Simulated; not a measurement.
# Sc3OsC4, PBE: a self-consistent calculation at fixed positions

Program: an electronic-structure code (development build), plane waves with its own PAW datasets. The cell is strained, with displaced atoms. It was generated, and needn't be a real material.

## Input

Lengths are in Å, energies in eV and positions fractional. Keys for the starting density, mixing and convergence are left out.

```yaml
crystal:
  lattice:
    - [0.077684, 4.488767, 0.067307]
    - [3.442703, 0.0577, 0.017777]
    - [1.727182, 2.180396, -6.158421]
  atoms:
    - { symbol: Sc, position: [0.4924, 0.016005, 0.995241] }
    - { symbol: Sc, position: [0.216859, 0.21507, 0.614581] }
    - { symbol: Sc, position: [0.801581, 0.809636, 0.37163] }
    - { symbol: Os, position: [0.99269, 0.483461, 0.99062] }
    - { symbol: C, position: [0.529646, 0.376652, 0.230654] }
    - { symbol: C, position: [0.190271, 0.356765, 0.257336] }
    - { symbol: C, position: [0.480331, 0.617756, 0.740152] }
    - { symbol: C, position: [0.770355, 0.62982, 0.745931] }
kpoints:
  mp_grid: { grid: [4, 5, 3], shift: [0.5, 0.5, 0.5] }
magnetization:
  spin_polarized: false
scf:
  occupations: { method: fermi_dirac }
  lower_state_search: "off"
hamiltonian:
  pseudopotentials: { kind: paw }
  xc: pbe
basis:
  ecutwfc: 420
```

## Result

- Free energy: -18798.5651 eV per cell, -2349.8206 eV per atom (its zero depends on the PAW datasets)
- Energy extrapolated to zero smearing: -18798.5064 eV per cell
- Valence electrons: 65
- k-points at the start of the run: 30
- Spin: not polarised

Electrons near each atom are the smooth valence density's integral over a sphere (radii in Å: Sc 1.40, Os 1.40, C 1.06). The spheres may overlap, only waves up to 11 Å⁻¹ are summed, and the values aren't ionic charges.

| Atom | Electrons |
|---|---|
| Sc 1 | 10.02 |
| Sc 2 | 9.77 |
| Sc 3 | 9.80 |
| Os 4 | 15.12 |
| C 5 | 4.08 |
| C 6 | 4.05 |
| C 7 | 4.36 |
| C 8 | 4.34 |

Long-wave Fourier components of the smooth valence density, as its integral over the cell times exp(-iG·r), in electrons:

| h k l | d, Å | Re | Im |
|---|---|---|---|
| 0 0 1 | 6.199 | 9.64 | 0.51 |
| 1 0 0 | 4.258 | 3.59 | 0.29 |
| 1 0 1 | 4.178 | 6.33 | -0.12 |
| 0 1 0 | 3.324 | -6.24 | -2.27 |
| 0 1 1 | 3.307 | -4.19 | -2.92 |
| 0 0 2 | 3.099 | 6.87 | 0.81 |
| 1 0 -1 | 3.085 | -4.60 | 1.64 |
| 1 0 2 | 2.995 | -5.66 | 1.09 |
| 1 1 1 | 2.776 | 2.15 | -2.14 |
| 1 -1 0 | 2.687 | 2.82 | -0.10 |
| 0 1 -1 | 2.657 | -5.98 | 0.09 |
| 0 1 2 | 2.632 | -6.80 | -1.45 |
| 1 1 0 | 2.559 | -22.3 | -0.26 |
| 1 1 2 | 2.509 | -18.3 | -1.69 |

This state isn't known to be the ground state.
